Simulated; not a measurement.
# Sn2Li2Pd4, PBE: a self-consistent calculation at fixed positions

Program: an electronic-structure code (development build), plane waves with its own PAW datasets. The cell is strained, with displaced atoms. It was generated, and needn't be a real material.

## Input

Lengths are in Å, energies in eV and positions fractional. Keys for the starting density, mixing and convergence are left out.

```yaml
crystal:
  lattice:
    - [-3.105223, 0.01492, 3.122273]
    - [3.136213, -0.008994, 3.153263]
    - [-0.023914, 6.3817, 0.005925]
  atoms:
    - { symbol: Sn, position: [0.964034, 0.928106, 0.012236] }
    - { symbol: Sn, position: [0.519632, 0.563816, 0.509412] }
    - { symbol: Li, position: [0.966194, 0.00955, 0.484472] }
    - { symbol: Li, position: [0.549627, 0.503357, 0.979177] }
    - { symbol: Pd, position: [0.957976, 0.45812, 0.22723] }
    - { symbol: Pd, position: [0.498588, 0.968521, 0.740723] }
    - { symbol: Pd, position: [0.00454, 0.538664, 0.74133] }
    - { symbol: Pd, position: [0.495392, 0.989638, 0.20764] }
kpoints:
  mp_grid: { grid: [4, 4, 3], shift: [0.5, 0.5, 0.5] }
magnetization:
  spin_polarized: false
scf:
  occupations: { method: gaussian, width: 0.0738 }
  lower_state_search: "off"
hamiltonian:
  pseudopotentials: { kind: paw }
  xc: pbe
basis:
  ecutwfc: 420
```

## Result

- Free energy: -40352.2501 eV per cell, -5044.0313 eV per atom (its zero depends on the PAW datasets)
- Energy extrapolated to zero smearing: -40352.2458 eV per cell
- Valence electrons: 106
- k-points at the start of the run: 24
- Spin: not polarised

Electrons near each atom are the smooth valence density's integral over a sphere (radii in Å: Sn 1.40, Li 1.40, Pd 1.40). The spheres may overlap, only waves up to 11 Å⁻¹ are summed, and the values aren't ionic charges.

| Atom | Electrons |
|---|---|
| Sn 1 | 12.68 |
| Sn 2 | 12.55 |
| Li 3 | 2.97 |
| Li 4 | 3.23 |
| Pd 5 | 17.41 |
| Pd 6 | 17.49 |
| Pd 7 | 17.46 |
| Pd 8 | 17.45 |

Long-wave Fourier components of the smooth valence density, as its integral over the cell times exp(-iG·r), in electrons:

| h k l | d, Å | Re | Im |
|---|---|---|---|
| 0 0 1 | 6.382 | 4.75 | 0.56 |
| 0 1 0 | 4.447 | 0.37 | 12.3 |
| 1 0 0 | 4.403 | -0.66 | 7.75 |
| 0 1 -1 | 3.656 | 23.0 | 1.61 |
| 0 1 1 | 3.642 | 6.18 | -1.59 |
| 1 0 1 | 3.636 | 16.5 | -0.01 |
| 1 0 -1 | 3.613 | 9.18 | 3.16 |
| 0 0 2 | 3.191 | -25.7 | -13.9 |
| 1 1 0 | 3.138 | -28.3 | -5.75 |
| 1 -1 0 | 3.120 | -27.6 | 0.52 |
| 1 1 1 | 2.818 | -10.3 | 5.29 |
| 1 1 -1 | 2.814 | 2.71 | 8.05 |
| 1 -1 1 | 2.812 | -2.66 | -4.80 |
| 1 -1 -1 | 2.795 | -3.65 | -4.59 |

This state isn't known to be the ground state.
